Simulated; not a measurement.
# K4RhP2, r2SCAN: a self-consistent calculation at fixed positions

Program: an electronic-structure code (development build), plane waves with its own PAW datasets. The cell is a known structure type with other elements put in, at an estimated volume. It was generated, and needn't be a real material.

## Input

Lengths are in Å, energies in eV and positions fractional. Keys for the starting density, mixing and convergence are left out.

```yaml
crystal:
  lattice:
    - [2.781381, 4.817492, 0.0]
    - [-2.781381, 4.817492, 0.0]
    - [0.0, -3.211658, 8.820699]
  atoms:
    - { symbol: K, position: [0.3891, 0.3891, 0.1673] }
    - { symbol: K, position: [0.6109, 0.6109, 0.8327] }
    - { symbol: Rh, position: [0.0, 0.0, 0.0] }
    - { symbol: P, position: [0.0883, 0.0883, 0.2649] }
    - { symbol: P, position: [0.9117, 0.9117, 0.7351] }
    - { symbol: K, position: [0.208, 0.208, 0.624] }
    - { symbol: K, position: [0.792, 0.792, 0.376] }
kpoints:
  mp_grid: { grid: [4, 4, 2], shift: [0.5, 0.5, 0.5] }
magnetization:
  spin_polarized: false
scf:
  occupations: { method: fermi_dirac, width: 0.0408 }
  lower_state_search: "off"
hamiltonian:
  pseudopotentials: { kind: paw }
  xc: r2scan
basis:
  ecutwfc: 500
```

## Result

- Free energy: -14105.3281 eV per cell, -2015.0469 eV per atom (its zero depends on the PAW datasets)
- Energy extrapolated to zero smearing: -14105.3070 eV per cell
- Valence electrons: 63
- k-points at the start of the run: 10
- Spin: not polarised

Electrons near each atom are the smooth valence density's integral over a sphere (radii in Å: K 1.40, Rh 1.40, P 1.39). The spheres may overlap, only waves up to 11 Å⁻¹ are summed, and the values aren't ionic charges.

| Atom | Electrons |
|---|---|
| K 1 | 7.84 |
| K 2 | 7.84 |
| Rh 3 | 16.11 |
| P 4 | 4.40 |
| P 5 | 4.40 |
| K 6 | 7.85 |
| K 7 | 7.85 |

Long-wave Fourier components of the smooth valence density, as its integral over the cell times exp(-iG·r), in electrons:

| h k l | d, Å | Re | Im |
|---|---|---|---|
| 0 0 1 | 8.821 | 11.8 | 0.00 |
| 0 1 0 | 4.740 | 13.2 | 0.00 |
| 1 0 0 | 4.740 | 13.2 | 0.00 |
| 1 1 -1 | 4.740 | 13.2 | 0.00 |
| 0 1 -1 | 4.527 | 7.59 | 0.00 |
| 1 0 -1 | 4.527 | 7.59 | 0.00 |
| 1 1 0 | 4.527 | 7.59 | 0.00 |
| 0 0 2 | 4.410 | 0.76 | 0.00 |
| 0 1 1 | 3.894 | 3.78 | 0.00 |
| 1 1 -2 | 3.894 | 3.77 | 0.00 |
| 1 0 1 | 3.894 | 3.78 | 0.00 |
| 0 1 -2 | 3.563 | 29.6 | 0.00 |
| 1 0 -2 | 3.563 | 29.6 | 0.00 |
| 1 1 1 | 3.563 | 29.6 | 0.00 |

This state isn't known to be the ground state.
